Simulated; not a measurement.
# ZnW2S4, PBE: a self-consistent calculation at fixed positions

Program: an electronic-structure code (development build), plane waves with its own PAW datasets. The cell is a known structure type with other elements put in, at an estimated volume. It was generated, and needn't be a real material.

## Input

Lengths are in Å, energies in eV and positions fractional. Keys for the starting density, mixing and convergence are left out.

```yaml
crystal:
  lattice:
    - [0.0, 5.325934, 0.0]
    - [5.325934, 0.0, 0.0]
    - [2.662967, 2.662967, -5.274639]
  atoms:
    - { symbol: Zn, position: [0.0, 0.0, 0.0] }
    - { symbol: W, position: [0.75, 0.25, 0.5] }
    - { symbol: S, position: [0.38, 0.39, 0.74] }
    - { symbol: S, position: [0.61, 0.12, 0.26] }
    - { symbol: S, position: [0.88, 0.87, 0.74] }
    - { symbol: S, position: [0.13, 0.62, 0.26] }
    - { symbol: W, position: [0.5, 0.5, 0.0] }
kpoints:
  mp_grid: { grid: [4, 4, 4], shift: [0.0, 0.0, 0.0] }
magnetization:
  spin_polarized: false
scf:
  occupations: { method: fermi_dirac }
  lower_state_search: "off"
hamiltonian:
  pseudopotentials: { kind: paw }
  xc: pbe
basis:
  ecutwfc: 420
```

## Result

- Free energy: -27697.1472 eV per cell, -3956.7353 eV per atom (its zero depends on the PAW datasets)
- Energy extrapolated to zero smearing: -27697.0295 eV per cell
- Valence electrons: 64
- k-points at the start of the run: 14
- Spin: not polarised

Electrons near each atom are the smooth valence density's integral over a sphere (radii in Å: Zn 1.40, W 1.40, S 1.32). The spheres may overlap, only waves up to 11 Å⁻¹ are summed, and the values aren't ionic charges.

| Atom | Electrons |
|---|---|
| Zn 1 | 11.40 |
| W 2 | 12.67 |
| S 3 | 5.59 |
| S 4 | 5.59 |
| S 5 | 5.59 |
| S 6 | 5.59 |
| W 7 | 12.67 |

Long-wave Fourier components of the smooth valence density, as its integral over the cell times exp(-iG·r), in electrons:

| h k l | d, Å | Re | Im |
|---|---|---|---|
| 0 0 1 | 5.275 | 9.22 | 0.00 |
| 0 1 0 | 4.754 | -0.79 | -10.1 |
| 0 1 1 | 4.754 | -0.79 | 10.1 |
| 1 0 0 | 4.754 | -0.79 | 10.1 |
| 1 0 1 | 4.754 | -0.79 | -10.1 |
| 1 1 1 | 3.766 | 9.30 | 0.00 |
| 1 -1 0 | 3.766 | 9.30 | 0.00 |
| 1 1 0 | 3.065 | 23.4 | 10.8 |
| 1 1 2 | 3.065 | 23.4 | -10.8 |
| 1 -1 1 | 3.065 | 23.4 | 10.8 |
| 1 -1 -1 | 3.065 | 23.4 | -10.8 |
| 0 1 2 | 2.934 | 1.40 | -7.31 |
| 0 1 -1 | 2.934 | 1.40 | 7.31 |
| 1 0 2 | 2.934 | 1.40 | 7.31 |

This state isn't known to be the ground state.
